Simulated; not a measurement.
# CuO4H4, PBE: a self-consistent calculation at fixed positions

Program: an electronic-structure code (development build), plane waves with its own PAW datasets. The cell is a crystal's, with a point defect. It was generated, and needn't be a real material.

## Input

Lengths are in Å, energies in eV and positions fractional. Keys for the starting density, mixing and convergence are left out.

```yaml
crystal:
  lattice:
    - [2.83149, 0.080682, 0.061729]
    - [1.270744, -5.152413, 0.185859]
    - [-0.110099, 0.153821, -5.438549]
  atoms:
    - { symbol: Cu, position: [0.190781, 0.644477, 0.742966] }
    - { symbol: O, position: [0.576253, 0.880151, 0.741831] }
    - { symbol: O, position: [0.461772, 0.117897, 0.253137] }
    - { symbol: O, position: [0.819312, 0.391666, 0.795028] }
    - { symbol: O, position: [0.231151, 0.598569, 0.294631] }
    - { symbol: H, position: [0.544003, 0.977053, 0.582769] }
    - { symbol: H, position: [0.473435, 0.007824, 0.105624] }
    - { symbol: H, position: [0.870195, 0.187205, 0.813505] }
    - { symbol: H, position: [0.09467, 0.782385, 0.295165] }
kpoints:
  mp_grid: { grid: [6, 4, 4], shift: [0.5, 0.5, 0.5] }
magnetization:
  spin_polarized: false
scf:
  occupations: { method: fermi_dirac, width: 0.1303 }
  lower_state_search: "off"
hamiltonian:
  pseudopotentials: { kind: paw }
  xc: pbe
basis:
  ecutwfc: 420
```

## Result

- Free energy: -8951.2756 eV per cell, -994.5862 eV per atom (its zero depends on the PAW datasets)
- Energy extrapolated to zero smearing: -8951.0899 eV per cell
- Valence electrons: 47
- k-points at the start of the run: 48
- Spin: not polarised

Electrons near each atom are the smooth valence density's integral over a sphere (radii in Å: Cu 1.40, O 0.95, H 0.66). The spheres may overlap, only waves up to 11 Å⁻¹ are summed, and the values aren't ionic charges.

| Atom | Electrons |
|---|---|
| Cu 1 | 19.15 |
| O 2 | 5.82 |
| O 3 | 5.58 |
| O 4 | 5.69 |
| O 5 | 5.54 |
| H 6 | 0.90 |
| H 7 | 1.09 |
| H 8 | 0.79 |
| H 9 | 1.06 |

Long-wave Fourier components of the smooth valence density, as its integral over the cell times exp(-iG·r), in electrons:

| h k l | d, Å | Re | Im |
|---|---|---|---|
| 0 0 1 | 5.427 | -1.12 | 16.8 |
| 0 1 0 | 5.180 | -9.33 | 13.2 |
| 0 1 -1 | 3.865 | 12.6 | 6.67 |
| 0 1 1 | 3.640 | -12.0 | -12.2 |
| 1 0 0 | 2.768 | -0.70 | -12.2 |
| 0 0 2 | 2.714 | -29.2 | 2.61 |
| 1 1 0 | 2.687 | 2.22 | 12.3 |
| 0 2 0 | 2.590 | -0.41 | -12.7 |
| 1 0 -1 | 2.494 | -1.61 | -3.63 |
| 1 1 -1 | 2.466 | 1.09 | -8.18 |
| 0 1 -2 | 2.465 | 6.09 | -7.01 |
| 1 0 1 | 2.438 | 2.38 | 8.52 |
| 0 2 -1 | 2.394 | 1.46 | 5.68 |
| 1 1 1 | 2.354 | -1.70 | 2.91 |

This state isn't known to be the ground state.
